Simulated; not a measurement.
# Zn6Ta2N8, PBE: a self-consistent calculation at fixed positions

Program: an electronic-structure code (development build), plane waves with its own PAW datasets. The cell is a known structure type with other elements put in, then strained and with its atoms displaced. It was generated, and needn't be a real material.

## Input

Lengths are in Å, energies in eV and positions fractional. Keys for the starting density, mixing and convergence are left out.

```yaml
crystal:
  lattice:
    - [6.539757, -0.058677, 0.029995]
    - [-0.050828, 5.812794, 0.119387]
    - [0.024327, 0.111779, 5.399256]
  atoms:
    - { symbol: Zn, position: [0.25875, 0.860421, 0.673785] }
    - { symbol: Zn, position: [0.254863, 0.124654, 0.161458] }
    - { symbol: Zn, position: [0.762865, 0.849428, 0.680737] }
    - { symbol: Zn, position: [0.744306, 0.155189, 0.143036] }
    - { symbol: Zn, position: [0.005676, 0.314112, 0.661745] }
    - { symbol: Zn, position: [0.488808, 0.688989, 0.166708] }
    - { symbol: Ta, position: [0.983348, 0.683271, 0.164026] }
    - { symbol: Ta, position: [0.509751, 0.340323, 0.649579] }
    - { symbol: "N", position: [0.759489, 0.826728, 0.021858] }
    - { symbol: "N", position: [0.745202, 0.164819, 0.528798] }
    - { symbol: "N", position: [0.23881, 0.855481, 0.026276] }
    - { symbol: "N", position: [0.268753, 0.153818, 0.507863] }
    - { symbol: "N", position: [0.019105, 0.298113, 0.106695] }
    - { symbol: "N", position: [0.494257, 0.707371, 0.603219] }
    - { symbol: "N", position: [0.012063, 0.664476, 0.591264] }
    - { symbol: "N", position: [0.501653, 0.328289, 0.095114] }
kpoints:
  mp_grid: { grid: [3, 3, 4], shift: [0.5, 0.0, 0.5] }
magnetization:
  spin_polarized: false
scf:
  occupations: { method: fermi_dirac }
  lower_state_search: "off"
hamiltonian:
  pseudopotentials: { kind: paw }
  xc: pbe
basis:
  ecutwfc: 420
```

## Result

- Free energy: -42848.3958 eV per cell, -2678.0247 eV per atom (its zero depends on the PAW datasets)
- Energy extrapolated to zero smearing: -42848.2549 eV per cell
- Valence electrons: 138
- k-points at the start of the run: 18
- Spin: not polarised

Electrons near each atom are the smooth valence density's integral over a sphere (radii in Å: Zn 1.40, Ta 1.40, N 1.02). The spheres may overlap, only waves up to 11 Å⁻¹ are summed, and the values aren't ionic charges.

| Atom | Electrons |
|---|---|
| Zn 1 | 12.40 |
| Zn 2 | 12.66 |
| Zn 3 | 12.14 |
| Zn 4 | 11.93 |
| Zn 5 | 11.40 |
| Zn 6 | 11.40 |
| Ta 7 | 11.40 |
| Ta 8 | 11.20 |
| N 9 | 5.12 |
| N 10 | 4.91 |
| N 11 | 5.07 |
| N 12 | 4.93 |
| N 13 | 4.75 |
| N 14 | 4.85 |
| N 15 | 4.75 |
| N 16 | 4.76 |

Long-wave Fourier components of the smooth valence density, as its integral over the cell times exp(-iG·r), in electrons:

| h k l | d, Å | Re | Im |
|---|---|---|---|
| 1 0 0 | 6.539 | -0.57 | -0.40 |
| 0 1 0 | 5.808 | 11.4 | 1.22 |
| 0 0 1 | 5.396 | 1.60 | 0.55 |
| 1 -1 0 | 4.382 | -0.14 | -1.25 |
| 1 1 0 | 4.304 | 0.84 | -4.39 |
| 1 0 1 | 4.181 | -1.53 | 3.77 |
| 1 0 -1 | 4.142 | 1.38 | -1.04 |
| 0 1 1 | 4.037 | -2.07 | 3.20 |
| 0 1 -1 | 3.874 | 7.89 | 3.80 |
| 1 -1 -1 | 3.443 | 3.93 | 0.21 |
| 1 1 1 | 3.427 | 0.75 | -0.29 |
| 1 -1 1 | 3.361 | -0.76 | -1.06 |
| 1 1 -1 | 3.306 | 2.05 | 0.63 |
| 2 0 0 | 3.269 | -3.50 | 2.79 |

This state isn't known to be the ground state.
